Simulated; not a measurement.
# Au4In2Lu2, PBE: a self-consistent calculation at fixed positions

Program: an electronic-structure code (development build), plane waves with its own PAW datasets. The cell is strained, with displaced atoms. It was generated, and needn't be a real material.

## Input

Lengths are in Å, energies in eV and positions fractional. Keys for the starting density, mixing and convergence are left out.

```yaml
crystal:
  lattice:
    - [-3.307843, 0.021213, 3.339366]
    - [3.312262, -0.00862, 3.343785]
    - [-0.029832, 6.537995, 0.012593]
  atoms:
    - { symbol: Au, position: [0.010106, 0.506751, 0.253865] }
    - { symbol: Au, position: [0.497767, 0.036652, 0.767045] }
    - { symbol: Au, position: [0.02647, 0.541573, 0.749373] }
    - { symbol: Au, position: [0.523103, 0.988148, 0.228306] }
    - { symbol: In, position: [0.998731, 0.014477, 0.99403] }
    - { symbol: In, position: [0.508114, 0.484032, 0.492867] }
    - { symbol: Lu, position: [0.993903, 0.005369, 0.503258] }
    - { symbol: Lu, position: [0.481066, 0.497365, 0.023547] }
kpoints:
  mp_grid: { grid: [4, 4, 3], shift: [0.0, 0.0, 0.5] }
magnetization:
  spin_polarized: false
scf:
  occupations: { method: fermi_dirac }
  lower_state_search: "off"
hamiltonian:
  pseudopotentials: { kind: paw }
  xc: pbe
basis:
  ecutwfc: 420
```

## Result

- Free energy: -93261.1939 eV per cell, -11657.6492 eV per atom (its zero depends on the PAW datasets)
- Energy extrapolated to zero smearing: -93261.1184 eV per cell
- Valence electrons: 152
- k-points at the start of the run: 26
- Spin: not polarised

Electrons near each atom are the smooth valence density's integral over a sphere (radii in Å: Au 1.40, In 1.40, Lu 1.40). The spheres may overlap, only waves up to 11 Å⁻¹ are summed, and the values aren't ionic charges.

| Atom | Electrons |
|---|---|
| Au 1 | 18.10 |
| Au 2 | 18.06 |
| Au 3 | 18.05 |
| Au 4 | 18.12 |
| In 5 | 11.71 |
| In 6 | 11.65 |
| Lu 7 | 23.07 |
| Lu 8 | 23.22 |

Long-wave Fourier components of the smooth valence density, as its integral over the cell times exp(-iG·r), in electrons:

| h k l | d, Å | Re | Im |
|---|---|---|---|
| 0 0 1 | 6.538 | 3.42 | -2.90 |
| 0 1 0 | 4.706 | 0.06 | -0.73 |
| 1 0 0 | 4.700 | 0.05 | -2.62 |
| 1 0 1 | 3.833 | -20.9 | 0.49 |
| 0 1 -1 | 3.826 | -18.0 | -4.02 |
| 0 1 1 | 3.813 | -15.7 | 4.38 |
| 1 0 -1 | 3.800 | -27.4 | -6.79 |
| 1 1 0 | 3.342 | 3.19 | 12.7 |
| 1 -1 0 | 3.310 | 2.35 | 1.51 |
| 0 0 2 | 3.269 | 1.90 | -4.91 |
| 1 1 1 | 2.980 | -7.73 | 0.53 |
| 1 1 -1 | 2.971 | 2.11 | 2.58 |
| 1 -1 1 | 2.964 | 4.28 | 0.26 |
| 1 -1 -1 | 2.942 | -9.34 | 4.54 |

This state isn't known to be the ground state.
